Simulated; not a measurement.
# Ga2CaAl2, PBE: a self-consistent calculation at fixed positions

Program: an electronic-structure code (development build), plane waves with its own PAW datasets. The cell matches entry 8104451 of the Crystallography Open Database, at 0.973 times its volume per atom.

## Input

Lengths are in Å, energies in eV and positions fractional. Keys for the starting density, mixing and convergence are left out.

```yaml
crystal:
  lattice:
    - [0.0, 4.238715, 0.0]
    - [4.238715, 0.0, 0.0]
    - [2.119357, 2.119357, -5.456924]
  atoms:
    - { symbol: Ga, position: [0.38767, 0.38767, 0.22466] }
    - { symbol: Ga, position: [0.61233, 0.61233, 0.77534] }
    - { symbol: Ca, position: [0.0, 0.0, 0.0] }
    - { symbol: Al, position: [0.75, 0.25, 0.5] }
    - { symbol: Al, position: [0.25, 0.75, 0.5] }
kpoints:
  mp_grid: { grid: [5, 5, 4], shift: [0.0, 0.0, 0.5] }
magnetization:
  spin_polarized: false
scf:
  occupations: { method: fermi_dirac }
  lower_state_search: "off"
hamiltonian:
  pseudopotentials: { kind: paw }
  xc: pbe
basis:
  ecutwfc: 420
```

## Result

- Free energy: -10459.6550 eV per cell, -2091.9310 eV per atom (its zero depends on the PAW datasets)
- Energy extrapolated to zero smearing: -10459.6331 eV per cell
- Valence electrons: 42
- k-points at the start of the run: 30
- Spin: not polarised

Electrons near each atom are the smooth valence density's integral over a sphere (radii in Å: Ga 1.40, Ca 1.40, Al 1.40). The spheres may overlap, only waves up to 11 Å⁻¹ are summed, and the values aren't ionic charges.

| Atom | Electrons |
|---|---|
| Ga 1 | 12.30 |
| Ga 2 | 12.30 |
| Ca 3 | 8.47 |
| Al 4 | 2.17 |
| Al 5 | 2.17 |

Long-wave Fourier components of the smooth valence density, as its integral over the cell times exp(-iG·r), in electrons:

| h k l | d, Å | Re | Im |
|---|---|---|---|
| 0 0 1 | 5.457 | 7.93 | 0.00 |
| 0 1 0 | 3.951 | -8.99 | 0.00 |
| 1 0 1 | 3.951 | -9.00 | 0.00 |
| 0 1 1 | 3.951 | -9.00 | 0.00 |
| 1 0 0 | 3.951 | -8.99 | 0.00 |
| 1 1 1 | 2.997 | 22.7 | 0.00 |
| 1 -1 0 | 2.997 | 22.7 | 0.00 |
| 0 1 -1 | 2.761 | 14.3 | 0.00 |
| 0 1 2 | 2.761 | 14.2 | 0.00 |
| 1 0 2 | 2.761 | 14.2 | 0.00 |
| 1 0 -1 | 2.761 | 14.3 | 0.00 |
| 0 0 2 | 2.728 | -10.7 | 0.00 |
| 1 1 0 | 2.627 | 8.03 | 0.00 |
| 1 1 2 | 2.627 | 8.03 | 0.00 |

This state isn't known to be the ground state.
